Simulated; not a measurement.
# Co6Au6Li, PBE: a self-consistent calculation at fixed positions

Program: an electronic-structure code (development build), plane waves with its own PAW datasets. The cell is a known structure type with other elements put in, then strained and with its atoms displaced. It was generated, and needn't be a real material.

## Input

Lengths are in Å, energies in eV and positions fractional. Keys for the starting density, mixing and convergence are left out.

```yaml
crystal:
  lattice:
    - [4.919394, -0.004033, -0.059411]
    - [-2.463189, 4.289535, -0.008055]
    - [-0.090964, -0.066759, 7.608241]
  atoms:
    - { symbol: Co, position: [0.507223, 0.025117, 0.241593] }
    - { symbol: Co, position: [0.483433, 0.480114, 0.238733] }
    - { symbol: Co, position: [0.000847, 0.497167, 0.256007] }
    - { symbol: Co, position: [0.013748, 0.53531, 0.738398] }
    - { symbol: Co, position: [0.529383, 0.51912, 0.754377] }
    - { symbol: Co, position: [0.503948, 0.988612, 0.76683] }
    - { symbol: Au, position: [0.99142, 0.996864, 0.329999] }
    - { symbol: Au, position: [0.005555, 0.99627, 0.666688] }
    - { symbol: Au, position: [0.342221, 0.672103, 0.497985] }
    - { symbol: Au, position: [0.676649, 0.352919, 0.496884] }
    - { symbol: Li, position: [0.999386, 0.992882, 0.993971] }
    - { symbol: Au, position: [0.344781, 0.683298, 0.011333] }
    - { symbol: Au, position: [0.675899, 0.340652, 0.987404] }
kpoints:
  mp_grid: { grid: [4, 4, 3], shift: [0.5, 0.0, 0.0] }
magnetization:
  spin_polarized: false
scf:
  occupations: { method: fermi_dirac }
  lower_state_search: "off"
hamiltonian:
  pseudopotentials: { kind: paw }
  xc: pbe
basis:
  ecutwfc: 420
```

## Result

- Free energy: -109848.2252 eV per cell, -8449.8635 eV per atom (its zero depends on the PAW datasets)
- Energy extrapolated to zero smearing: -109847.9600 eV per cell
- Valence electrons: 219
- k-points at the start of the run: 24
- Spin: not polarised

Electrons near each atom are the smooth valence density's integral over a sphere (radii in Å: Co 1.39, Au 1.40, Li 1.40). The spheres may overlap, only waves up to 11 Å⁻¹ are summed, and the values aren't ionic charges.

| Atom | Electrons |
|---|---|
| Co 1 | 17.59 |
| Co 2 | 17.62 |
| Co 3 | 17.59 |
| Co 4 | 17.63 |
| Co 5 | 17.60 |
| Co 6 | 17.60 |
| Au 7 | 18.22 |
| Au 8 | 18.22 |
| Au 9 | 18.40 |
| Au 10 | 18.44 |
| Li 11 | 3.02 |
| Au 12 | 18.51 |
| Au 13 | 18.53 |

Long-wave Fourier components of the smooth valence density, as its integral over the cell times exp(-iG·r), in electrons:

| h k l | d, Å | Re | Im |
|---|---|---|---|
| 0 0 1 | 7.606 | -12.2 | -0.57 |
| 0 1 0 | 4.287 | -26.6 | 4.67 |
| 1 -1 0 | 4.270 | -26.0 | -3.97 |
| 1 0 0 | 4.263 | -26.4 | 2.96 |
| 0 0 2 | 3.803 | -40.3 | 0.26 |
| 1 0 -1 | 3.766 | -13.5 | -0.22 |
| 0 1 -1 | 3.763 | 0.93 | -1.07 |
| 1 -1 -1 | 3.743 | -14.8 | 0.05 |
| 0 1 1 | 3.707 | -15.3 | -0.26 |
| 1 -1 1 | 3.704 | -9.34 | 0.61 |
| 1 0 1 | 3.672 | -19.6 | 0.43 |
| 1 0 -2 | 2.880 | -3.75 | 1.95 |
| 0 1 -2 | 2.870 | -10.8 | -2.12 |
| 1 -1 -2 | 2.857 | -9.10 | 4.38 |

This state isn't known to be the ground state.
